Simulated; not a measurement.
# Sr2Ti2O6, r2SCAN: a self-consistent calculation at fixed positions

Program: an electronic-structure code (development build), plane waves with its own PAW datasets. The cell is a slab in vacuum. It was generated, and needn't be a real material.

## Input

Lengths are in Å, energies in eV and positions fractional. Keys for the starting density, mixing and convergence are left out.

```yaml
crystal:
  lattice:
    - [3.95666, 0.0, 0.0]
    - [0.073938, -4.028381, 0.0]
    - [0.0, 0.0, 22.88919655]
  atoms:
    - { symbol: Sr, position: [0.484831, 0.493614, 0.37331653] }
    - { symbol: Sr, position: [0.514088, 0.498883, 0.54387729] }
    - { symbol: Ti, position: [0.972959, 0.995226, 0.45923177] }
    - { symbol: Ti, position: [0.013983, 0.013337, 0.62841157] }
    - { symbol: O, position: [0.005541, 0.997704, 0.37135423] }
    - { symbol: O, position: [0.002473, 0.006233, 0.5444168] }
    - { symbol: O, position: [0.996221, 0.51269, 0.46120745] }
    - { symbol: O, position: [0.987686, 0.515497, 0.62677966] }
    - { symbol: O, position: [0.487795, 0.014983, 0.45763165] }
    - { symbol: O, position: [0.510179, 0.998934, 0.62864577] }
kpoints:
  mp_grid: { grid: [5, 5, 1], shift: [0.0, 0.5, 0.0] }
magnetization:
  spin_polarized: false
scf:
  occupations: { method: fermi_dirac }
  lower_state_search: "off"
hamiltonian:
  pseudopotentials: { kind: paw }
  xc: r2scan
efield:
  axis: 3
  dipole_correction: true
basis:
  ecutwfc: 500
```

## Result

- Free energy: -15546.1929 eV per cell, -1554.6193 eV per atom (its zero depends on the PAW datasets)
- Energy extrapolated to zero smearing: -15546.1928 eV per cell
- Valence electrons: 80
- k-points at the start of the run: 13
- Spin: not polarised

Electrons near each atom are the smooth valence density's integral over a sphere (radii in Å: Sr 1.40, Ti 1.40, O 0.95). The spheres may overlap, only waves up to 11 Å⁻¹ are summed, and the values aren't ionic charges.

| Atom | Electrons |
|---|---|
| Sr 1 | 7.96 |
| Sr 2 | 8.03 |
| Ti 3 | 11.74 |
| Ti 4 | 11.42 |
| O 5 | 5.62 |
| O 6 | 5.75 |
| O 7 | 5.73 |
| O 8 | 5.67 |
| O 9 | 5.75 |
| O 10 | 5.69 |

Long-wave Fourier components of the smooth valence density, as its integral over the cell times exp(-iG·r), in electrons:

| h k l | d, Å | Re | Im |
|---|---|---|---|
| 0 0 1 | 22.889 | -65.8 | 4.16 |
| 0 0 2 | 11.445 | 32.0 | -4.64 |
| 0 0 3 | 7.630 | 1.58 | 0.22 |
| 0 0 4 | 5.722 | -17.7 | 7.07 |
| 0 0 5 | 4.578 | 12.8 | -13.3 |
| 0 1 0 | 4.028 | 15.3 | -0.39 |
| 0 1 1 | 3.967 | -12.4 | 4.18 |
| 0 1 -1 | 3.967 | -12.6 | -3.62 |
| 1 0 0 | 3.956 | 15.2 | 0.88 |
| 1 0 1 | 3.898 | -12.9 | 2.96 |
| 1 0 -1 | 3.898 | -12.2 | -5.04 |
| 0 0 6 | 3.815 | 2.91 | 15.1 |
| 0 1 2 | 3.800 | 5.67 | -4.12 |
| 0 1 -2 | 3.800 | 6.06 | 4.05 |

This state isn't known to be the ground state.
